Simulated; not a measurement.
# As4O6Br, a composed functional: a self-consistent calculation at fixed positions

Program: an electronic-structure code (development build), plane waves with its own PAW datasets. The cell is a crystal's, with a point defect. It was generated, and needn't be a real material.

## Input

Lengths are in Å, energies in eV and positions fractional. Keys for the starting density, mixing and convergence are left out.

```yaml
crystal:
  lattice:
    - [5.298915, -0.053311, 0.079784]
    - [-2.695627, 4.554265, -0.024072]
    - [0.135907, 0.031117, 8.827321]
  atoms:
    - { symbol: As, position: [0.333196, 0.663813, 0.203968] }
    - { symbol: As, position: [0.672654, 0.344089, 0.210907] }
    - { symbol: As, position: [0.337073, 0.653505, 0.794832] }
    - { symbol: As, position: [0.657384, 0.333558, 0.794439] }
    - { symbol: O, position: [0.491806, 0.987042, 0.321058] }
    - { symbol: O, position: [0.505271, 0.501331, 0.317232] }
    - { symbol: O, position: [0.006282, 0.504459, 0.317514] }
    - { symbol: O, position: [0.994908, 0.488889, 0.685296] }
    - { symbol: O, position: [0.504801, 0.497996, 0.684021] }
    - { symbol: O, position: [0.491964, 0.994475, 0.680779] }
    - { symbol: Br, position: [0.005066, 0.004061, 0.004451] }
kpoints:
  mp_grid: { grid: [4, 4, 2], shift: [0.0, 0.0, 0.5] }
magnetization:
  spin_polarized: false
scf:
  occupations: { method: cold, width: 0.0579 }
  lower_state_search: "off"
hamiltonian:
  pseudopotentials: { kind: paw }
  xc:
    exchange: { pbe: { weight: 1.0, kappa: 1.159, mu: 0.1301 } }
    correlation: lda
total_charge: -1
basis:
  ecutwfc: 420
```

## Result

- Free energy: -25572.4336 eV per cell, -2324.7667 eV per atom (its zero depends on the PAW datasets)
- Energy extrapolated to zero smearing: -25572.4336 eV per cell
- Valence electrons: 104
- k-points at the start of the run: 16
- Spin: not polarised

Electrons near each atom are the smooth valence density's integral over a sphere (radii in Å: As 1.40, O 0.95, Br 1.40). The spheres may overlap, only waves up to 11 Å⁻¹ are summed, and the values aren't ionic charges.

| Atom | Electrons |
|---|---|
| As 1 | 15.11 |
| As 2 | 15.10 |
| As 3 | 15.01 |
| As 4 | 15.15 |
| O 5 | 5.75 |
| O 6 | 5.79 |
| O 7 | 5.81 |
| O 8 | 5.77 |
| O 9 | 5.83 |
| O 10 | 5.74 |
| Br 11 | 6.13 |

Long-wave Fourier components of the smooth valence density, as its integral over the cell times exp(-iG·r), in electrons:

| h k l | d, Å | Re | Im |
|---|---|---|---|
| 0 0 1 | 8.824 | 7.05 | -0.19 |
| 1 -1 0 | 4.613 | -27.8 | 0.11 |
| 1 0 0 | 4.531 | -30.4 | -0.41 |
| 0 1 0 | 4.527 | -31.6 | 0.04 |
| 0 0 2 | 4.412 | -56.4 | 0.53 |
| 1 -1 1 | 4.127 | 2.81 | 1.50 |
| 1 0 1 | 4.081 | 2.46 | -1.69 |
| 1 -1 -1 | 4.050 | 3.16 | -0.56 |
| 0 1 1 | 4.040 | 2.87 | 0.01 |
| 0 1 -1 | 4.016 | -0.04 | 0.13 |
| 1 0 -1 | 3.983 | 1.97 | 0.75 |
| 1 -1 2 | 3.225 | 25.5 | 0.40 |
| 1 0 2 | 3.209 | 26.6 | -1.41 |
| 0 1 2 | 3.171 | 28.6 | -0.25 |

This state isn't known to be the ground state.
